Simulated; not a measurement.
# Lu2Si4C4, PBE: a self-consistent calculation at fixed positions

Program: an electronic-structure code (development build), plane waves with its own PAW datasets. The cell is a known structure type with other elements put in, then strained and with its atoms displaced. It was generated, and needn't be a real material.

## Input

Lengths are in Å, energies in eV and positions fractional. Keys for the starting density, mixing and convergence are left out.

```yaml
crystal:
  lattice:
    - [5.826549, 0.151439, 0.09603]
    - [0.151439, 5.841526, -0.015865]
    - [0.062208, -0.010278, 3.84049]
  atoms:
    - { symbol: Lu, position: [0.989159, 0.006895, 0.983349] }
    - { symbol: Lu, position: [0.479753, 0.475985, 0.979063] }
    - { symbol: Si, position: [0.359136, 0.831169, 0.544472] }
    - { symbol: Si, position: [0.118762, 0.36452, 0.449187] }
    - { symbol: Si, position: [0.609941, 0.1318, 0.54769] }
    - { symbol: Si, position: [0.877611, 0.640592, 0.485732] }
    - { symbol: C, position: [0.17308, 0.697674, 0.46065] }
    - { symbol: C, position: [0.331746, 0.183937, 0.535573] }
    - { symbol: C, position: [0.838089, 0.285265, 0.46458] }
    - { symbol: C, position: [0.675548, 0.833987, 0.559122] }
kpoints:
  mp_grid: { grid: [3, 3, 5], shift: [0.0, 0.5, 0.0] }
magnetization:
  spin_polarized: false
scf:
  occupations: { method: fermi_dirac }
  lower_state_search: "off"
hamiltonian:
  pseudopotentials: { kind: paw }
  xc: pbe
basis:
  ecutwfc: 420
```

## Result

- Free energy: -33000.9912 eV per cell, -3300.0991 eV per atom (its zero depends on the PAW datasets)
- Energy extrapolated to zero smearing: -33000.9319 eV per cell
- Valence electrons: 82
- k-points at the start of the run: 23
- Spin: not polarised

Electrons near each atom are the smooth valence density's integral over a sphere (radii in Å: Lu 1.40, Si 1.40, C 1.06). The spheres may overlap, only waves up to 11 Å⁻¹ are summed, and the values aren't ionic charges.

| Atom | Electrons |
|---|---|
| Lu 1 | 22.93 |
| Lu 2 | 22.99 |
| Si 3 | 5.36 |
| Si 4 | 5.23 |
| Si 5 | 5.55 |
| Si 6 | 5.00 |
| C 7 | 4.51 |
| C 8 | 4.37 |
| C 9 | 4.22 |
| C 10 | 4.36 |

Long-wave Fourier components of the smooth valence density, as its integral over the cell times exp(-iG·r), in electrons:

| h k l | d, Å | Re | Im |
|---|---|---|---|
| 0 1 0 | 5.835 | 1.15 | -4.15 |
| 1 0 0 | 5.818 | 0.42 | -1.72 |
| 1 1 0 | 4.232 | 34.1 | 6.86 |
| 1 -1 0 | 4.017 | 33.3 | 2.49 |
| 0 0 1 | 3.839 | 20.3 | 5.29 |
| 1 0 1 | 3.254 | -0.50 | -3.60 |
| 0 1 -1 | 3.217 | -0.42 | -4.80 |
| 0 1 1 | 3.197 | -0.60 | -1.98 |
| 1 0 -1 | 3.157 | 0.34 | 1.94 |
| 0 2 0 | 2.918 | 24.9 | 3.30 |
| 2 0 0 | 2.909 | 28.0 | 6.85 |
| 1 1 1 | 2.871 | 34.5 | 6.73 |
| 1 1 -1 | 2.817 | 35.4 | 2.10 |
| 1 -1 1 | 2.814 | 35.9 | 6.16 |

This state isn't known to be the ground state.
